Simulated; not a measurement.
# Au4Lu2, r2SCAN: a self-consistent calculation at fixed positions

Program: an electronic-structure code (development build), plane waves with its own PAW datasets. The cell is a known structure type with other elements put in, then strained and with its atoms displaced. It was generated, and needn't be a real material.

## Input

Lengths are in Å, energies in eV and positions fractional. Keys for the starting density, mixing and convergence are left out.

```yaml
crystal:
  lattice:
    - [0.035258, 4.135888, -0.020807]
    - [4.075221, 0.035258, 0.010089]
    - [2.038257, 2.120599, -6.930823]
  atoms:
    - { symbol: Au, position: [0.390822, 0.392568, 0.1832] }
    - { symbol: Au, position: [0.116803, 0.636882, 0.683238] }
    - { symbol: Au, position: [0.331351, 0.820101, 0.320344] }
    - { symbol: Au, position: [0.592175, 0.579476, 0.825135] }
    - { symbol: Lu, position: [0.982417, 0.002166, 0.998398] }
    - { symbol: Lu, position: [0.752796, 0.241987, 0.504089] }
kpoints:
  mp_grid: { grid: [5, 5, 3], shift: [0.5, 0.0, 0.0] }
magnetization:
  spin_polarized: false
scf:
  occupations: { method: gaussian, width: 0.2423 }
  lower_state_search: "off"
hamiltonian:
  pseudopotentials: { kind: paw }
  xc: r2scan
basis:
  ecutwfc: 500
```

## Result

- Free energy: -82138.9130 eV per cell, -13689.8188 eV per atom (its zero depends on the PAW datasets)
- Energy extrapolated to zero smearing: -82138.8708 eV per cell
- Valence electrons: 126
- k-points at the start of the run: 38
- Spin: not polarised

Electrons near each atom are the smooth valence density's integral over a sphere (radii in Å: Au 1.40, Lu 1.40). The spheres may overlap, only waves up to 11 Å⁻¹ are summed, and the values aren't ionic charges.

| Atom | Electrons |
|---|---|
| Au 1 | 18.71 |
| Au 2 | 18.76 |
| Au 3 | 18.69 |
| Au 4 | 18.78 |
| Lu 5 | 22.78 |
| Lu 6 | 22.77 |

Long-wave Fourier components of the smooth valence density, as its integral over the cell times exp(-iG·r), in electrons:

| h k l | d, Å | Re | Im |
|---|---|---|---|
| 0 0 1 | 6.925 | 0.47 | 0.60 |
| 1 0 1 | 3.974 | -10.4 | 7.29 |
| 1 0 0 | 3.951 | 0.50 | -1.44 |
| 0 1 0 | 3.914 | -6.19 | 1.69 |
| 0 1 1 | 3.904 | -2.25 | -5.78 |
| 0 0 2 | 3.463 | 3.36 | 0.68 |
| 1 0 2 | 3.096 | 19.5 | 20.5 |
| 1 0 -1 | 3.065 | 22.8 | -20.9 |
| 0 1 -1 | 3.063 | 18.9 | 20.7 |
| 0 1 2 | 3.047 | 19.8 | -20.2 |
| 1 1 1 | 2.928 | 0.72 | -2.12 |
| 1 -1 0 | 2.878 | -0.01 | 1.84 |
| 1 1 2 | 2.700 | 53.3 | 5.50 |
| 1 1 0 | 2.693 | 45.5 | 5.04 |

This state isn't known to be the ground state.
